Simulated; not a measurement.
# Ge8Mo4, a composed functional: a self-consistent calculation at fixed positions

Program: an electronic-structure code (development build), plane waves with its own PAW datasets. The cell is strained, with displaced atoms. It was generated, and needn't be a real material.

## Input

Lengths are in Å, energies in eV and positions fractional. Keys for the starting density, mixing and convergence are left out.

```yaml
crystal:
  lattice:
    - [6.651851, 0.003975, -0.047375]
    - [0.002163, 3.479118, -0.180331]
    - [-0.064098, -0.44845, 8.353208]
  atoms:
    - { symbol: Ge, position: [0.862291, 0.256104, 0.034969] }
    - { symbol: Ge, position: [0.637816, 0.760527, 0.535559] }
    - { symbol: Ge, position: [0.360519, 0.254113, 0.462031] }
    - { symbol: Ge, position: [0.139619, 0.752849, 0.957949] }
    - { symbol: Mo, position: [0.25842, 0.231542, 0.168005] }
    - { symbol: Mo, position: [0.244018, 0.776409, 0.669845] }
    - { symbol: Mo, position: [0.750895, 0.245631, 0.328678] }
    - { symbol: Mo, position: [0.757056, 0.7574, 0.828712] }
    - { symbol: Ge, position: [0.94093, 0.239009, 0.619639] }
    - { symbol: Ge, position: [0.571788, 0.744985, 0.132884] }
    - { symbol: Ge, position: [0.434016, 0.246549, 0.872536] }
    - { symbol: Ge, position: [0.054719, 0.74362, 0.369296] }
kpoints:
  mp_grid: { grid: [3, 5, 2], shift: [0.5, 0.5, 0.5] }
magnetization:
  spin_polarized: false
scf:
  occupations: { method: fermi_dirac, width: 0.0678 }
  lower_state_search: "off"
hamiltonian:
  pseudopotentials: { kind: paw }
  xc: { exchange: r2scan, correlation: pbesol }
basis:
  ecutwfc: 500
```

## Result

- Free energy: -54365.1770 eV per cell, -4530.4314 eV per atom (its zero depends on the PAW datasets)
- Energy extrapolated to zero smearing: -54365.1696 eV per cell
- Valence electrons: 168
- k-points at the start of the run: 15
- Spin: not polarised

Electrons near each atom are the smooth valence density's integral over a sphere (radii in Å: Ge 1.40, Mo 1.40). The spheres may overlap, only waves up to 11 Å⁻¹ are summed, and the values aren't ionic charges.

| Atom | Electrons |
|---|---|
| Ge 1 | 13.37 |
| Ge 2 | 13.35 |
| Ge 3 | 13.33 |
| Ge 4 | 13.39 |
| Mo 5 | 12.76 |
| Mo 6 | 12.79 |
| Mo 7 | 12.84 |
| Mo 8 | 12.75 |
| Ge 9 | 13.17 |
| Ge 10 | 13.16 |
| Ge 11 | 13.12 |
| Ge 12 | 13.12 |

Long-wave Fourier components of the smooth valence density, as its integral over the cell times exp(-iG·r), in electrons:

| h k l | d, Å | Re | Im |
|---|---|---|---|
| 0 0 1 | 8.318 | -0.52 | -0.50 |
| 1 0 0 | 6.651 | 1.17 | 0.58 |
| 1 0 -1 | 5.232 | -2.73 | -1.52 |
| 1 0 1 | 5.158 | 0.67 | 0.83 |
| 0 0 2 | 4.159 | 17.0 | 0.92 |
| 1 0 -2 | 3.550 | 0.44 | -0.71 |
| 1 0 2 | 3.503 | 1.42 | 0.77 |
| 0 1 0 | 3.464 | 3.60 | -0.08 |
| 2 0 0 | 3.326 | -12.5 | 1.08 |
| 0 1 -1 | 3.325 | 9.04 | -2.07 |
| 2 0 -1 | 3.104 | 8.48 | 0.94 |
| 0 1 1 | 3.085 | -9.56 | 1.95 |
| 1 1 0 | 3.073 | -1.40 | -0.09 |
| 1 -1 0 | 3.073 | 1.34 | -2.38 |

This state isn't known to be the ground state.
